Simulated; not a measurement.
# K2SiF6, PBEsol: a self-consistent calculation at fixed positions

Program: an electronic-structure code (development build), plane waves with its own PAW datasets. The cell is disordered. It was generated, and needn't be a real material.

## Input

Lengths are in Å, energies in eV and positions fractional. Keys for the starting density, mixing and convergence are left out.

```yaml
crystal:
  lattice:
    - [5.073112, -0.982112, -0.584674]
    - [-0.991944, 5.711411, -0.304114]
    - [0.618916, 0.689152, 5.011139]
  atoms:
    - { symbol: K, position: [0.067734, 0.392039, 0.774587] }
    - { symbol: K, position: [0.41717, 0.983644, 0.056578] }
    - { symbol: Si, position: [0.554104, 0.372013, 0.466853] }
    - { symbol: F, position: [0.457782, 0.801958, 0.553112] }
    - { symbol: F, position: [0.115068, 0.955041, 0.547608] }
    - { symbol: F, position: [0.24279, 0.515672, 0.270722] }
    - { symbol: F, position: [0.71378, 0.501828, 0.089713] }
    - { symbol: F, position: [0.718563, 0.775872, 0.76148] }
    - { symbol: F, position: [0.947012, 0.640623, 0.342959] }
kpoints:
  mp_grid: { grid: [4, 4, 4], shift: [0.5, 0.0, 0.5] }
magnetization:
  spin_polarized: false
scf:
  occupations: { method: cold, width: 0.0454 }
  lower_state_search: "off"
hamiltonian:
  pseudopotentials: { kind: paw }
  xc: pbesol
basis:
  ecutwfc: 420
```

## Result

- Free energy: -8449.1770 eV per cell, -938.7974 eV per atom (its zero depends on the PAW datasets)
- Energy extrapolated to zero smearing: -8449.1771 eV per cell
- Valence electrons: 64
- k-points at the start of the run: 32
- Spin: not polarised

Electrons near each atom are the smooth valence density's integral over a sphere (radii in Å: K 1.40, Si 1.40, F 0.96). The spheres may overlap, only waves up to 11 Å⁻¹ are summed, and the values aren't ionic charges.

| Atom | Electrons |
|---|---|
| K 1 | 7.85 |
| K 2 | 7.83 |
| Si 3 | 2.65 |
| F 4 | 6.52 |
| F 5 | 6.54 |
| F 6 | 6.62 |
| F 7 | 6.61 |
| F 8 | 6.51 |
| F 9 | 6.58 |

Long-wave Fourier components of the smooth valence density, as its integral over the cell times exp(-iG·r), in electrons:

| h k l | d, Å | Re | Im |
|---|---|---|---|
| 0 1 0 | 5.436 | -7.87 | 14.8 |
| 0 0 1 | 5.087 | -5.47 | -0.79 |
| 1 0 0 | 4.878 | 0.56 | -3.38 |
| 1 -1 0 | 4.483 | -4.00 | -2.24 |
| 0 1 1 | 3.827 | -3.69 | 1.21 |
| 0 1 -1 | 3.611 | -3.76 | -17.0 |
| 1 0 1 | 3.527 | -9.80 | 7.99 |
| 1 0 -1 | 3.514 | -2.08 | 5.42 |
| 1 -1 -1 | 3.440 | 6.91 | -8.53 |
| 1 -1 1 | 3.291 | -12.2 | 3.63 |
| 1 1 0 | 3.131 | -12.5 | -8.95 |
| 1 -2 0 | 2.826 | -0.53 | -6.57 |
| 0 2 0 | 2.718 | 10.1 | 7.51 |
| 1 1 1 | 2.710 | 1.56 | -6.62 |

This state isn't known to be the ground state.
